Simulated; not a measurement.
# Si4Nd2, r2SCAN +U with spin-orbit coupling: a self-consistent calculation at fixed positions

Program: an electronic-structure code (development build), plane waves with its own PAW datasets. The cell is strained, with displaced atoms. It was generated, and needn't be a real material.

## Input

Lengths are in Å, energies in eV and positions fractional. Keys for the starting density, mixing and convergence are left out.

```yaml
crystal:
  lattice:
    - [-0.015227, 4.036351, -0.015336]
    - [4.262966, -0.015227, 0.016964]
    - [2.095892, 2.035855, -6.812608]
  atoms:
    - { symbol: Si, position: [0.441066, 0.41943, 0.157657] }
    - { symbol: Si, position: [0.131865, 0.622102, 0.693689] }
    - { symbol: Si, position: [0.360596, 0.825713, 0.356239] }
    - { symbol: Si, position: [0.526891, 0.536891, 0.841686] }
    - { symbol: Nd, position: [0.012972, 0.953486, 0.978499] }
    - { symbol: Nd, position: [0.729546, 0.290267, 0.500045] }
kpoints:
  mp_grid: { grid: [5, 5, 3], shift: [0.0, 0.0, 0.5] }
magnetization:
  noncollinear: true
  spin_orbit: true
scf:
  occupations: { method: fermi_dirac }
hamiltonian:
  pseudopotentials: { kind: paw_fr }
  xc: r2scan
  hubbard:
    projectors: all-electron-ortho-atomic
    sites: [{ species: Nd, l: f, u_eff: 3.99 }]
basis:
  ecutwfc: 500
```

## Result

- Free energy: -17208.5819 eV per cell, -2868.0970 eV per atom (its zero depends on the PAW datasets)
- Energy extrapolated to zero smearing: -17208.5115 eV per cell
- Valence electrons: 44
- k-points at the start of the run: 38
- Spin: spinor wavefunctions, with every site's spin moment under 0.01 μB

Electrons near each atom are the smooth valence density's integral over a sphere (radii in Å: Si 1.40, Nd 1.40). The spheres may overlap, only waves up to 11 Å⁻¹ are summed, and the values aren't ionic charges.

| Atom | Electrons |
|---|---|
| Si 1 | 3.59 |
| Si 2 | 3.87 |
| Si 3 | 3.49 |
| Si 4 | 3.95 |
| Nd 5 | 11.70 |
| Nd 6 | 11.67 |

Eigenvalues of the Hubbard occupation matrices (spin and orbital together):

- Nd 5 4f: 0.01 0.01 0.01 0.01 0.01 0.01 0.01 0.01 0.01 0.01 0.76 0.76 0.95 0.95
- Nd 6 4f: 0.01 0.01 0.01 0.01 0.01 0.01 0.01 0.01 0.01 0.01 0.75 0.75 0.96 0.96

Long-wave Fourier components of the smooth valence density, as its integral over the cell times exp(-iG·r), in electrons:

| h k l | d, Å | Re | Im |
|---|---|---|---|
| 0 0 1 | 6.813 | 0.31 | 2.09 |
| 0 1 0 | 4.078 | 1.98 | -3.38 |
| 0 1 1 | 4.059 | 7.16 | 8.24 |
| 1 0 1 | 3.878 | 7.47 | -4.90 |
| 1 0 0 | 3.862 | 3.95 | 4.63 |
| 0 0 2 | 3.407 | 12.2 | 2.57 |
| 0 1 -1 | 3.121 | 7.93 | 7.99 |
| 0 1 2 | 3.096 | 4.11 | -2.66 |
| 1 0 2 | 3.028 | 5.82 | 7.45 |
| 1 0 -1 | 3.006 | 6.57 | -8.44 |
| 1 -1 0 | 2.942 | 0.04 | -4.53 |
| 1 1 1 | 2.920 | -0.40 | 3.40 |
| 1 -1 1 | 2.712 | 12.4 | 0.46 |
| 1 -1 -1 | 2.690 | 11.7 | -0.67 |

A later search on this cell and these settings reached a state 1217 meV per atom lower, so the state above isn't the ground state. An open f shell has many self-consistent states, and a run often ends in a higher one.
